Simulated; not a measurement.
# CoTi, HSE06: a self-consistent calculation at fixed positions

Program: an electronic-structure code (development build), plane waves with its own PAW datasets. The cell is a known structure type with other elements put in, then strained and with its atoms displaced. It was generated, and needn't be a real material.

## Input

Lengths are in Å, energies in eV and positions fractional. Keys for the starting density, mixing and convergence are left out.

```yaml
crystal:
  lattice:
    - [2.937357, -0.004934, 0.003253]
    - [-0.004934, 2.952966, 0.011634]
    - [0.003647, 0.013043, 3.305368]
  atoms:
    - { symbol: Co, position: [0.995856, 0.017337, 0.989641] }
    - { symbol: Ti, position: [0.497538, 0.511388, 0.498173] }
kpoints:
  mp_grid: { grid: [4, 4, 4], shift: [0, 0, 0] }
magnetization:
  spin_polarized: false
scf:
  occupations: { method: gaussian, width: 0.012 }
hamiltonian:
  pseudopotentials: { kind: paw }
  xc: hse06
basis:
  ecutwfc: 420
```

## Result

The hybrid ran on the mesh above. Its free energy and density were then corrected to a 6×6×5 mesh, by adding the change that a PBE run showed between the two meshes.

- Free energy: -7622.9475 eV per cell, -3811.4737 eV per atom (its zero depends on the PAW datasets)
- Valence electrons: 29
- k-points at the start of the run: 36
- Spin: not polarised

Electrons near each atom are the smooth valence density's integral over a sphere (radii in Å: Co 1.39, Ti 1.40). The spheres may overlap, only waves up to 11 Å⁻¹ are summed, and the values aren't ionic charges.

| Atom | Electrons |
|---|---|
| Co 1 | 16.77 |
| Ti 2 | 10.92 |

Long-wave Fourier components of the smooth valence density, as its integral over the cell times exp(-iG·r), in electrons:

| h k l | d, Å | Re | Im |
|---|---|---|---|
| 0 0 1 | 3.305 | 5.45 | 0.78 |
| 0 1 0 | 2.953 | 5.40 | -0.86 |
| 1 0 0 | 2.937 | 5.49 | 0.22 |
| 0 1 1 | 2.211 | 15.6 | -0.77 |
| 1 0 1 | 2.198 | 15.5 | 1.08 |
| 0 1 -1 | 2.193 | 15.3 | -2.21 |
| 1 0 -1 | 2.193 | 15.5 | -0.38 |
| 1 -1 0 | 2.086 | 14.8 | 1.77 |
| 1 1 0 | 2.079 | 14.8 | -1.10 |
| 1 -1 -1 | 1.767 | 4.44 | 0.29 |
| 1 1 1 | 1.766 | 4.45 | 0.03 |
| 1 -1 1 | 1.761 | 4.29 | 1.28 |
| 1 1 -1 | 1.754 | 4.35 | -0.97 |
| 0 0 2 | 1.653 | 11.3 | 1.10 |

This state isn't known to be the ground state.
